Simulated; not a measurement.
# Sn4O2Be4, r2SCAN: a self-consistent calculation at fixed positions

Program: an electronic-structure code (development build), plane waves with its own PAW datasets. The cell is a known structure type with other elements put in, at an estimated volume, with no exact symmetry. It was generated, and needn't be a real material.

## Input

Lengths are in Å, energies in eV and positions fractional. Keys for the starting density, mixing and convergence are left out.

```yaml
crystal:
  lattice:
    - [3.98957415, 0.00966832, -0.0222127]
    - [0.00966832, 3.98620932, -0.03059649]
    - [-0.05481274, -0.07550056, 9.49225373]
  atoms:
    - { symbol: Sn, position: [0.252966, 0.230939, 0.372103] }
    - { symbol: Sn, position: [0.771928, 0.748896, 0.61776] }
    - { symbol: O, position: [0.25686, 0.225009, 0.74958] }
    - { symbol: O, position: [0.730708, 0.763184, 0.237486] }
    - { symbol: Be, position: [0.196654, 0.248686, 0.111285] }
    - { symbol: Be, position: [0.765875, 0.744357, 0.903779] }
    - { symbol: Sn, position: [0.812945, 0.184313, 0.964565] }
    - { symbol: Sn, position: [0.201017, 0.723058, 0.017534] }
    - { symbol: Be, position: [0.788794, 0.302468, 0.496551] }
    - { symbol: Be, position: [0.251696, 0.707795, 0.506283] }
kpoints:
  mp_grid: { grid: [5, 5, 2], shift: [0.0, 0.5, 0.0] }
magnetization:
  spin_polarized: false
scf:
  occupations: { method: fermi_dirac }
  lower_state_search: "off"
hamiltonian:
  pseudopotentials: { kind: paw }
  xc: r2scan
basis:
  ecutwfc: 500
```

## Result

- Free energy: -25645.3083 eV per cell, -2564.5308 eV per atom (its zero depends on the PAW datasets)
- Energy extrapolated to zero smearing: -25645.2211 eV per cell
- Valence electrons: 76
- k-points at the start of the run: 26
- Spin: not polarised

Electrons near each atom are the smooth valence density's integral over a sphere (radii in Å: Sn 1.40, O 0.95, Be 1.31). The spheres may overlap, only waves up to 11 Å⁻¹ are summed, and the values aren't ionic charges.

| Atom | Electrons |
|---|---|
| Sn 1 | 12.42 |
| Sn 2 | 12.48 |
| O 3 | 5.36 |
| O 4 | 5.35 |
| Be 5 | 2.58 |
| Be 6 | 3.16 |
| Sn 7 | 12.94 |
| Sn 8 | 12.87 |
| Be 9 | 2.27 |
| Be 10 | 2.22 |

Long-wave Fourier components of the smooth valence density, as its integral over the cell times exp(-iG·r), in electrons:

| h k l | d, Å | Re | Im |
|---|---|---|---|
| 0 0 1 | 9.491 | 6.73 | 0.77 |
| 0 0 2 | 4.745 | 13.3 | 1.40 |
| 1 0 0 | 3.989 | 7.90 | -0.42 |
| 0 1 0 | 3.986 | 4.04 | 0.89 |
| 0 1 -1 | 3.696 | 3.41 | 0.32 |
| 1 0 -1 | 3.693 | 12.8 | -2.00 |
| 1 0 1 | 3.663 | -1.42 | 1.45 |
| 0 1 1 | 3.655 | 0.57 | 1.38 |
| 0 0 3 | 3.164 | 23.3 | 3.68 |
| 0 1 -2 | 3.076 | -20.9 | -0.41 |
| 1 0 -2 | 3.071 | -4.29 | 0.97 |
| 1 0 2 | 3.037 | 17.1 | -0.02 |
| 0 1 2 | 3.029 | 20.9 | 5.09 |
| 1 1 0 | 2.826 | -9.55 | 3.04 |

This state isn't known to be the ground state.
